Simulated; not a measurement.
# Ho2Cl6, a composed functional: a self-consistent calculation at fixed positions

Program: an electronic-structure code (development build), plane waves with its own PAW datasets. The cell is a known structure type with other elements put in, at an estimated volume. It was generated, and needn't be a real material.

## Input

Lengths are in Å, energies in eV and positions fractional. Keys for the starting density, mixing and convergence are left out.

```yaml
crystal:
  lattice:
    - [3.2991944, 5.71436884, 0.0]
    - [-3.2991944, 5.71436884, 0.0]
    - [0.0, 0.0, 6.04321395]
  atoms:
    - { symbol: Ho, position: [0.0, 0.0, 0.0] }
    - { symbol: Ho, position: [0.0, 0.0, 0.5] }
    - { symbol: Cl, position: [0.325, 0.675, 0.25] }
    - { symbol: Cl, position: [0.325, 0.0, 0.75] }
    - { symbol: Cl, position: [0.0, 0.325, 0.25] }
    - { symbol: Cl, position: [0.675, 0.325, 0.75] }
    - { symbol: Cl, position: [0.675, 0.0, 0.25] }
    - { symbol: Cl, position: [0.0, 0.675, 0.75] }
kpoints:
  mp_grid: { grid: [3, 3, 3], shift: [0.0, 0.0, 0.0] }
magnetization:
  spin_polarized: false
scf:
  occupations: { method: fermi_dirac }
  lower_state_search: "off"
hamiltonian:
  pseudopotentials: { kind: paw }
  xc: { exchange: { rpw86: 0.89, pbe: 0.11 }, correlation: lda }
basis:
  ecutwfc: 420
```

## Result

- Free energy: -29591.8508 eV per cell, -3698.9813 eV per atom (its zero depends on the PAW datasets)
- Energy extrapolated to zero smearing: -29591.3867 eV per cell
- Valence electrons: 84
- k-points at the start of the run: 6
- Spin: not polarised

Electrons near each atom are the smooth valence density's integral over a sphere (radii in Å: Ho 1.40, Cl 1.28). The spheres may overlap, only waves up to 11 Å⁻¹ are summed, and the values aren't ionic charges.

| Atom | Electrons |
|---|---|
| Ho 1 | 18.99 |
| Ho 2 | 18.99 |
| Cl 3 | 6.25 |
| Cl 4 | 6.25 |
| Cl 5 | 6.25 |
| Cl 6 | 6.25 |
| Cl 7 | 6.25 |
| Cl 8 | 6.25 |

Long-wave Fourier components of the smooth valence density, as its integral over the cell times exp(-iG·r), in electrons:

| h k l | d, Å | Re | Im |
|---|---|---|---|
| 0 1 0 | 5.714 | 36.9 | 0.00 |
| 1 0 0 | 5.714 | 36.9 | 0.00 |
| 1 1 0 | 5.714 | 36.9 | 0.00 |
| 1 2 0 | 3.299 | 16.9 | 0.00 |
| 1 -1 0 | 3.299 | 16.9 | 0.00 |
| 2 1 0 | 3.299 | 16.9 | 0.00 |
| 0 0 2 | 3.022 | 5.63 | 0.00 |
| 1 2 1 | 2.896 | 17.4 | 0.00 |
| 1 2 -1 | 2.896 | -17.4 | 0.00 |
| 1 -1 1 | 2.896 | 17.4 | 0.00 |
| 1 -1 -1 | 2.896 | -17.4 | 0.00 |
| 2 1 1 | 2.896 | -17.4 | 0.00 |
| 2 1 -1 | 2.896 | 17.4 | 0.00 |
| 0 2 0 | 2.857 | 24.7 | 0.00 |

A later search on this cell and these settings reached a state 1.1 meV per atom lower, so the state above isn't the ground state.
